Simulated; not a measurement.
# CoSe4OCu2, LC-ωPBE: a self-consistent calculation at fixed positions

Program: an electronic-structure code (development build), plane waves with its own PAW datasets. The cell is a known structure type with other elements put in, at an estimated volume. It was generated, and needn't be a real material.

## Input

Lengths are in Å, energies in eV and positions fractional. Keys for the starting density, mixing and convergence are left out.

```yaml
crystal:
  lattice:
    - [0.0, 5.493105, 0.0]
    - [5.493105, 0.0, 0.0]
    - [2.746553, 2.746553, -5.483122]
  atoms:
    - { symbol: Co, position: [0.0, 0.0, 0.0] }
    - { symbol: Se, position: [0.3702, 0.3702, 0.7384] }
    - { symbol: Se, position: [0.6298, 0.1086, 0.2616] }
    - { symbol: Se, position: [0.8914, 0.8914, 0.7384] }
    - { symbol: Se, position: [0.1086, 0.6298, 0.2616] }
    - { symbol: O, position: [0.5, 0.5, 0.0] }
    - { symbol: Cu, position: [0.75, 0.25, 0.5] }
    - { symbol: Cu, position: [0.25, 0.75, 0.5] }
kpoints:
  mp_grid: { grid: [2, 2, 2], shift: [0, 0, 0] }
magnetization:
  spin_polarized: false
scf:
  occupations: { method: fermi_dirac }
hamiltonian:
  pseudopotentials: { kind: paw }
  xc: lc_wpbe
basis:
  ecutwfc: 420
```

## Result

The hybrid ran on the mesh above. Its free energy and density were then corrected to a 4×4×4 mesh, by adding the change that a PBE run showed between the two meshes.

- Free energy: -40815.4395 eV per cell, -5101.9299 eV per atom (its zero depends on the PAW datasets)
- Valence electrons: 125
- k-points at the start of the run: 4
- Spin: not polarised

Electrons near each atom are the smooth valence density's integral over a sphere (radii in Å: Co 1.39, Se 1.40, O 0.95, Cu 1.40). The spheres may overlap, only waves up to 11 Å⁻¹ are summed, and the values aren't ionic charges.

| Atom | Electrons |
|---|---|
| Co 1 | 16.71 |
| Se 2 | 14.94 |
| Se 3 | 14.94 |
| Se 4 | 14.94 |
| Se 5 | 14.94 |
| O 6 | 5.29 |
| Cu 7 | 18.84 |
| Cu 8 | 18.84 |

Long-wave Fourier components of the smooth valence density, as its integral over the cell times exp(-iG·r), in electrons:

| h k l | d, Å | Re | Im |
|---|---|---|---|
| 0 0 1 | 5.483 | -17.9 | 0.00 |
| 0 1 0 | 4.911 | 12.1 | 0.00 |
| 0 1 1 | 4.911 | 12.1 | 0.00 |
| 1 0 0 | 4.911 | 12.1 | 0.00 |
| 1 0 1 | 4.911 | 12.1 | 0.00 |
| 1 1 1 | 3.884 | -13.0 | 0.00 |
| 1 -1 0 | 3.884 | -13.0 | 0.00 |
| 1 1 0 | 3.170 | 47.3 | 44.3 |
| 1 1 2 | 3.170 | 47.3 | -44.3 |
| 1 -1 1 | 3.170 | 47.3 | 44.3 |
| 1 -1 -1 | 3.170 | 47.3 | -44.3 |
| 0 1 2 | 3.043 | 6.04 | 0.00 |
| 0 1 -1 | 3.043 | 6.04 | 0.00 |
| 1 0 2 | 3.043 | 6.04 | 0.00 |

This state isn't known to be the ground state.
